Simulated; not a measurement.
# O4EuGeLi2, PBE: a self-consistent calculation at fixed positions

Program: an electronic-structure code (development build), plane waves with its own PAW datasets. The cell is a known structure type with other elements put in, at an estimated volume. It was generated, and needn't be a real material.

## Input

Lengths are in Å, energies in eV and positions fractional. Keys for the starting density, mixing and convergence are left out.

```yaml
crystal:
  lattice:
    - [-2.66791907, 2.66791907, 3.42247245]
    - [2.66791907, -2.66791907, 3.42247245]
    - [2.66791907, 2.66791907, -3.42247245]
  atoms:
    - { symbol: O, position: [0.348, 0.348, 0.398] }
    - { symbol: O, position: [0.652, 0.05, 0.0] }
    - { symbol: O, position: [0.95, 0.95, 0.602] }
    - { symbol: O, position: [0.05, 0.652, 0.0] }
    - { symbol: Eu, position: [0.5, 0.5, 0.0] }
    - { symbol: Ge, position: [0.0, 0.0, 0.0] }
    - { symbol: Li, position: [0.75, 0.25, 0.5] }
    - { symbol: Li, position: [0.25, 0.75, 0.5] }
kpoints:
  mp_grid: { grid: [4, 4, 5], shift: [0.5, 0.5, 0.5] }
magnetization:
  spin_polarized: true
scf:
  occupations: { method: fermi_dirac }
hamiltonian:
  pseudopotentials: { kind: paw }
  xc: pbe
basis:
  ecutwfc: 420
```

## Result

- Free energy: -15748.3218 eV per cell, -1968.5402 eV per atom (its zero depends on the PAW datasets)
- Energy extrapolated to zero smearing: -15748.2910 eV per cell
- Valence electrons: 61
- k-points at the start of the run: 26
- Spin: collinear
- Total spin moment of the cell: about 6.9 μB

Electrons near each atom are the smooth valence density's integral over a sphere (radii in Å: O 0.95, Eu 1.40, Ge 1.40, Li 1.40). The spheres may overlap, only waves up to 11 Å⁻¹ are summed, and the values aren't ionic charges. The spin moments are the program's own, from other spheres that don't overlap.

| Atom | Electrons | Spin moment, μB |
|---|---|---|
| O 1 | 5.70 | -0.01 |
| O 2 | 5.70 | -0.01 |
| O 3 | 5.70 | -0.01 |
| O 4 | 5.70 | -0.01 |
| Eu 5 | 14.85 | 6.63 |
| Ge 6 | 14.43 | 0.00 |
| Li 7 | 3.34 | 0.00 |
| Li 8 | 3.34 | 0.00 |

Long-wave Fourier components of the smooth valence density, as the integral over the cell of the density times exp(-iG·r), in electrons:

| h k l | d, Å | Re | Im |
|---|---|---|---|
| 0 1 0 | 4.208 | 2.66 | 0.00 |
| 0 1 -1 | 4.208 | 2.66 | 0.00 |
| 1 0 0 | 4.208 | 2.66 | 0.00 |
| 1 0 -1 | 4.208 | 2.66 | 0.00 |
| 1 -1 0 | 3.773 | 20.0 | 0.00 |
| 0 0 1 | 3.773 | 20.0 | 0.00 |
| 1 1 -1 | 3.422 | 11.1 | 0.00 |
| 1 -1 -1 | 2.668 | 7.81 | 0.00 |
| 1 -1 1 | 2.668 | 7.81 | 0.00 |
| 0 2 -1 | 2.535 | 20.0 | -13.8 |
| 1 1 0 | 2.535 | 20.0 | 13.8 |
| 1 1 -2 | 2.535 | 20.0 | 13.8 |
| 2 0 -1 | 2.535 | 20.0 | -13.8 |
| 0 1 1 | 2.253 | -1.36 | 6.49 |

This state isn't known to be the ground state.
